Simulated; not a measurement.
# NiO3Gd, PBE with spin-orbit coupling: a self-consistent calculation at fixed positions

Program: an electronic-structure code (development build), plane waves with its own PAW datasets. The cell is a known structure type with other elements put in, at an estimated volume. It was generated, and needn't be a real material.

## Input

Lengths are in Å, energies in eV and positions fractional. Keys for the starting density, mixing and convergence are left out.

```yaml
crystal:
  lattice:
    - [3.815507, 0.0, 0.0]
    - [0.0, 3.815507, 0.0]
    - [0.0, 0.0, 3.815507]
  atoms:
    - { symbol: Ni, position: [0.5, 0.5, 0.5], spin: 2, spin_axis: [0.0, 0.0, 1.0] }
    - { symbol: O, position: [0.5, 0.5, 0.0] }
    - { symbol: O, position: [0.0, 0.5, 0.5] }
    - { symbol: O, position: [0.5, 0.0, 0.5] }
    - { symbol: Gd, position: [0.0, 0.0, 0.0], spin: 7, spin_axis: [0.0, 0.0, 1.0] }
kpoints:
  mp_grid: { grid: [5, 5, 5], shift: [0.0, 0.0, 0.0] }
magnetization:
  noncollinear: true
  spin_orbit: true
scf:
  occupations: { method: fermi_dirac }
hamiltonian:
  pseudopotentials: { kind: paw_fr }
  xc: pbe
basis:
  ecutwfc: 420
```

## Result

- Free energy: -16887.3028 eV per cell, -3377.4606 eV per atom (its zero depends on the PAW datasets)
- Energy extrapolated to zero smearing: -16887.2911 eV per cell
- Valence electrons: 54
- k-points at the start of the run: 18
- Spin: spinor wavefunctions
- Total spin moment of the cell: about (0.0, 0.0, 7.0) μB

Electrons near each atom are the smooth valence density's integral over a sphere (radii in Å: Ni 1.38, O 0.95, Gd 1.40). The spheres may overlap, only waves up to 11 Å⁻¹ are summed, and the values aren't ionic charges. The spin moments are the program's own, under a smooth weight round each atom that overlaps its neighbours', so an atom can show some of a neighbour's spin and they needn't add up to the total.

| Atom | Electrons | Spin moment (x, y, z), μB |
|---|---|---|
| Ni 1 | 18.79 | 0.00, 0.00, 0.02 |
| O 2 | 5.66 | 0.00, 0.00, 0.03 |
| O 3 | 5.66 | 0.00, 0.00, 0.03 |
| O 4 | 5.66 | 0.00, 0.00, 0.03 |
| Gd 5 | 15.50 | 0.00, 0.00, 6.59 |

Long-wave Fourier components of the smooth valence density, as the integral over the cell of the density times exp(-iG·r), in electrons:

| h k l | d, Å | Re | Im |
|---|---|---|---|
| 0 0 1 | 3.816 | -7.50 | 0.00 |
| 0 1 0 | 3.816 | -7.50 | 0.00 |
| 1 0 0 | 3.816 | -7.50 | 0.00 |
| 0 1 1 | 2.698 | 18.0 | 0.00 |
| 0 1 -1 | 2.698 | 18.0 | 0.00 |
| 1 0 1 | 2.698 | 18.0 | 0.00 |
| 1 0 -1 | 2.698 | 18.0 | 0.00 |
| 1 1 0 | 2.698 | 18.0 | 0.00 |
| 1 -1 0 | 2.698 | 18.0 | 0.00 |
| 1 1 1 | 2.203 | 6.47 | 0.00 |
| 1 1 -1 | 2.203 | 6.47 | 0.00 |
| 1 -1 1 | 2.203 | 6.47 | 0.00 |
| 1 -1 -1 | 2.203 | 6.47 | 0.00 |
| 0 0 2 | 1.908 | 24.4 | 0.00 |

This state isn't known to be the ground state.
